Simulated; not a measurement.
# Cu2Ba2Te6Y2, PBE: a self-consistent calculation at fixed positions

Program: an electronic-structure code (development build), plane waves with its own PAW datasets. The cell is disordered. It was generated, and needn't be a real material.

## Input

Lengths are in Å, energies in eV and positions fractional. Keys for the starting density, mixing and convergence are left out.

```yaml
crystal:
  lattice:
    - [7.050579, 0.71926, -0.011375]
    - [0.86291, 7.454035, -0.027279]
    - [-0.193031, 0.235702, 7.996595]
  atoms:
    - { symbol: Cu, position: [0.451088, 0.211175, 0.724622] }
    - { symbol: Cu, position: [0.494529, 0.243896, 0.371577] }
    - { symbol: Ba, position: [0.745382, 0.326575, 0.031634] }
    - { symbol: Ba, position: [0.543062, 0.783006, 0.360119] }
    - { symbol: Te, position: [0.296711, 0.212179, 0.059068] }
    - { symbol: Te, position: [0.000324, 0.595852, 0.23471] }
    - { symbol: Te, position: [0.106247, 0.54794, 0.879458] }
    - { symbol: Te, position: [0.164053, 0.871469, 0.067425] }
    - { symbol: "Y", position: [0.703608, 0.848294, 0.918178] }
    - { symbol: "Y", position: [0.853416, 0.355896, 0.572582] }
    - { symbol: Te, position: [0.286437, 0.860473, 0.720143] }
    - { symbol: Te, position: [0.238602, 0.534823, 0.537853] }
kpoints:
  mp_grid: { grid: [3, 3, 3], shift: [0.5, 0.0, 0.5] }
magnetization:
  spin_polarized: false
scf:
  occupations: { method: fermi_dirac }
  lower_state_search: "off"
hamiltonian:
  pseudopotentials: { kind: paw }
  xc: pbe
basis:
  ecutwfc: 420
```

## Result

- Free energy: -74726.5363 eV per cell, -6227.2114 eV per atom (its zero depends on the PAW datasets)
- Energy extrapolated to zero smearing: -74726.3810 eV per cell
- Valence electrons: 176
- k-points at the start of the run: 14
- Spin: not polarised

Electrons near each atom are the smooth valence density's integral over a sphere (radii in Å: Cu 1.40, Ba 1.40, Te 1.40, Y 1.40). The spheres may overlap, only waves up to 11 Å⁻¹ are summed, and the values aren't ionic charges.

| Atom | Electrons |
|---|---|
| Cu 1 | 18.16 |
| Cu 2 | 18.18 |
| Ba 3 | 7.37 |
| Ba 4 | 7.39 |
| Te 5 | 14.08 |
| Te 6 | 14.18 |
| Te 7 | 14.16 |
| Te 8 | 14.12 |
| Y 9 | 8.73 |
| Y 10 | 8.66 |
| Te 11 | 14.11 |
| Te 12 | 14.13 |

Long-wave Fourier components of the smooth valence density, as its integral over the cell times exp(-iG·r), in electrons:

| h k l | d, Å | Re | Im |
|---|---|---|---|
| 0 0 1 | 7.997 | 9.15 | 7.71 |
| 0 1 0 | 7.325 | -14.4 | -11.6 |
| 1 0 0 | 6.918 | -13.6 | -42.7 |
| 1 1 0 | 5.679 | -22.2 | 36.8 |
| 0 1 1 | 5.480 | 16.6 | 17.7 |
| 0 1 -1 | 5.327 | 14.7 | 5.87 |
| 1 0 -1 | 5.307 | 10.3 | 2.88 |
| 1 0 1 | 5.161 | 35.7 | -13.1 |
| 1 1 -1 | 4.633 | -9.90 | -11.6 |
| 1 1 1 | 4.628 | -7.20 | -5.01 |
| 1 -1 0 | 4.562 | -35.8 | -39.5 |
| 1 -1 -1 | 4.026 | 16.4 | 0.29 |
| 0 0 2 | 3.999 | 0.08 | -1.95 |
| 1 -1 1 | 3.902 | -0.56 | -20.2 |

This state isn't known to be the ground state.
